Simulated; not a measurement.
# O8Ru4, a composed functional +U: a self-consistent calculation at fixed positions

Program: an electronic-structure code (development build), plane waves with its own PAW datasets. The cell is a crystal's, with a point defect. It was generated, and needn't be a real material.

## Input

Lengths are in Å, energies in eV and positions fractional. Keys for the starting density, mixing and convergence are left out.

```yaml
crystal:
  lattice:
    - [0.00306, -0.001714, 3.067339]
    - [4.794187, -4.786898, 1.541214]
    - [4.893449, 4.88922, -1.531542]
  atoms:
    - { symbol: O, position: [0.130886, 0.399031, 0.704848] }
    - { symbol: O, position: [0.497198, 0.292744, 0.378797] }
    - { symbol: O, position: [0.809067, 0.60787, 0.278559] }
    - { symbol: O, position: [0.496277, 0.710015, 0.605669] }
    - { symbol: Ru, position: [0.160099, 0.161123, 0.499628] }
    - { symbol: Ru, position: [0.397626, 0.48473, 0.165272] }
    - { symbol: Ru, position: [0.773176, 0.819727, 0.462334] }
    - { symbol: Ru, position: [0.654763, 0.505846, 0.836473] }
    - { symbol: O, position: [0.142451, 0.927889, 0.352242] }
    - { symbol: O, position: [0.1735, 0.637012, 0.974892] }
    - { symbol: O, position: [0.777677, 0.049003, 0.644926] }
    - { symbol: O, position: [0.869422, 0.34737, 0.055514] }
kpoints:
  mp_grid: { grid: [6, 3, 3], shift: [0.0, 0.5, 0.0] }
magnetization:
  spin_polarized: false
scf:
  occupations: { method: gaussian, width: 0.1372 }
  lower_state_search: "off"
hamiltonian:
  pseudopotentials: { kind: paw }
  xc: { exchange: rpbe, correlation: pbe }
  hubbard:
    projectors: all-electron-ortho-atomic
    sites: [{ species: Ru, l: d, u_eff: 3.4 }]
total_charge: 1
basis:
  ecutwfc: 420
```

## Result

- Free energy: -28081.3757 eV per cell, -2340.1146 eV per atom (its zero depends on the PAW datasets)
- Energy extrapolated to zero smearing: -28081.3503 eV per cell
- Valence electrons: 111
- k-points at the start of the run: 28
- Spin: not polarised

Electrons near each atom are the smooth valence density's integral over a sphere (radii in Å: O 0.95, Ru 1.40). The spheres may overlap, only waves up to 11 Å⁻¹ are summed, and the values aren't ionic charges.

| Atom | Electrons |
|---|---|
| O 1 | 5.69 |
| O 2 | 5.72 |
| O 3 | 5.90 |
| O 4 | 5.74 |
| Ru 5 | 15.90 |
| Ru 6 | 17.06 |
| Ru 7 | 16.54 |
| Ru 8 | 15.99 |
| O 9 | 5.86 |
| O 10 | 5.90 |
| O 11 | 5.67 |
| O 12 | 5.81 |

Eigenvalues of the Hubbard occupation matrices (for one spin):

- Ru 5 4d: 0.40 0.41 0.69 0.79 0.91
- Ru 6 4d: 0.43 0.46 0.60 0.70 0.94
- Ru 7 4d: 0.41 0.44 0.58 0.82 0.90
- Ru 8 4d: 0.38 0.41 0.71 0.75 0.95

Long-wave Fourier components of the smooth valence density, as its integral over the cell times exp(-iG·r), in electrons:

| h k l | d, Å | Re | Im |
|---|---|---|---|
| 0 0 1 | 6.918 | -20.5 | -5.00 |
| 0 1 0 | 6.773 | -22.9 | 0.55 |
| 0 1 1 | 4.843 | -31.3 | -1.79 |
| 0 1 -1 | 4.836 | -35.0 | -0.91 |
| 0 0 2 | 3.459 | 8.61 | 2.68 |
| 0 2 0 | 3.387 | 8.17 | 0.62 |
| 0 1 2 | 3.082 | 11.5 | 3.32 |
| 0 1 -2 | 3.079 | 22.6 | -2.31 |
| 0 2 1 | 3.043 | 24.6 | 4.01 |
| 0 2 -1 | 3.040 | 14.0 | -2.48 |
| 1 1 0 | 2.926 | 2.69 | -4.47 |
| 1 1 -1 | 2.925 | 7.42 | 3.46 |
| 1 0 0 | 2.923 | -2.08 | 4.39 |
| 1 0 -1 | 2.922 | 1.98 | -1.93 |

This state isn't known to be the ground state.
